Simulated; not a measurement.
# P2Y2, PBE: a self-consistent calculation at fixed positions

Program: an electronic-structure code (development build), plane waves with its own PAW datasets. The cell is strained, with displaced atoms. It was generated, and needn't be a real material.

## Input

Lengths are in Å, energies in eV and positions fractional. Keys for the starting density, mixing and convergence are left out.

```yaml
crystal:
  lattice:
    - [-5.736489, 2.831085, 2.944687]
    - [2.826328, 0.022021, 2.838833]
    - [2.882914, 2.894988, -0.034565]
  atoms:
    - { symbol: P, position: [0.997099, 0.997763, 0.981533] }
    - { symbol: P, position: [0.495035, 0.516558, 0.489155] }
    - { symbol: "Y", position: [0.251895, 0.760609, 0.727158] }
    - { symbol: "Y", position: [0.745071, 0.270996, 0.218203] }
kpoints:
  mp_grid: { grid: [3, 5, 5], shift: [0.0, 0.5, 0.0] }
magnetization:
  spin_polarized: false
scf:
  occupations: { method: cold, width: 0.0266 }
  lower_state_search: "off"
hamiltonian:
  pseudopotentials: { kind: paw }
  xc: pbe
basis:
  ecutwfc: 420
```

## Result

- Free energy: -9215.2951 eV per cell, -2303.8238 eV per atom (its zero depends on the PAW datasets)
- Energy extrapolated to zero smearing: -9215.2951 eV per cell
- Valence electrons: 32
- k-points at the start of the run: 38
- Spin: not polarised

Electrons near each atom are the smooth valence density's integral over a sphere (radii in Å: P 1.39, Y 1.40). The spheres may overlap, only waves up to 11 Å⁻¹ are summed, and the values aren't ionic charges.

| Atom | Electrons |
|---|---|
| P 1 | 4.57 |
| P 2 | 4.61 |
| Y 3 | 8.83 |
| Y 4 | 8.83 |

Long-wave Fourier components of the smooth valence density, as its integral over the cell times exp(-iG·r), in electrons:

| h k l | d, Å | Re | Im |
|---|---|---|---|
| 1 0 0 | 6.648 | -0.38 | -0.06 |
| 0 0 1 | 3.485 | 0.32 | 0.18 |
| 1 -1 -1 | 3.444 | 0.30 | -0.47 |
| 0 1 0 | 3.436 | -0.39 | 0.34 |
| 1 0 -1 | 3.357 | -6.98 | 1.60 |
| 2 0 0 | 3.324 | -7.10 | 0.01 |
| 0 1 1 | 3.303 | -7.08 | -0.63 |
| 1 -1 0 | 3.269 | -7.00 | -0.94 |
| 1 1 0 | 2.873 | 13.2 | -0.94 |
| 1 0 1 | 2.873 | 13.1 | 2.16 |
| 2 -1 -1 | 2.861 | 13.1 | -0.51 |
| 2 0 -1 | 2.668 | 0.12 | -0.12 |
| 1 1 1 | 2.633 | 0.13 | 0.22 |
| 2 -1 0 | 2.603 | 0.68 | -0.10 |

This state isn't known to be the ground state.
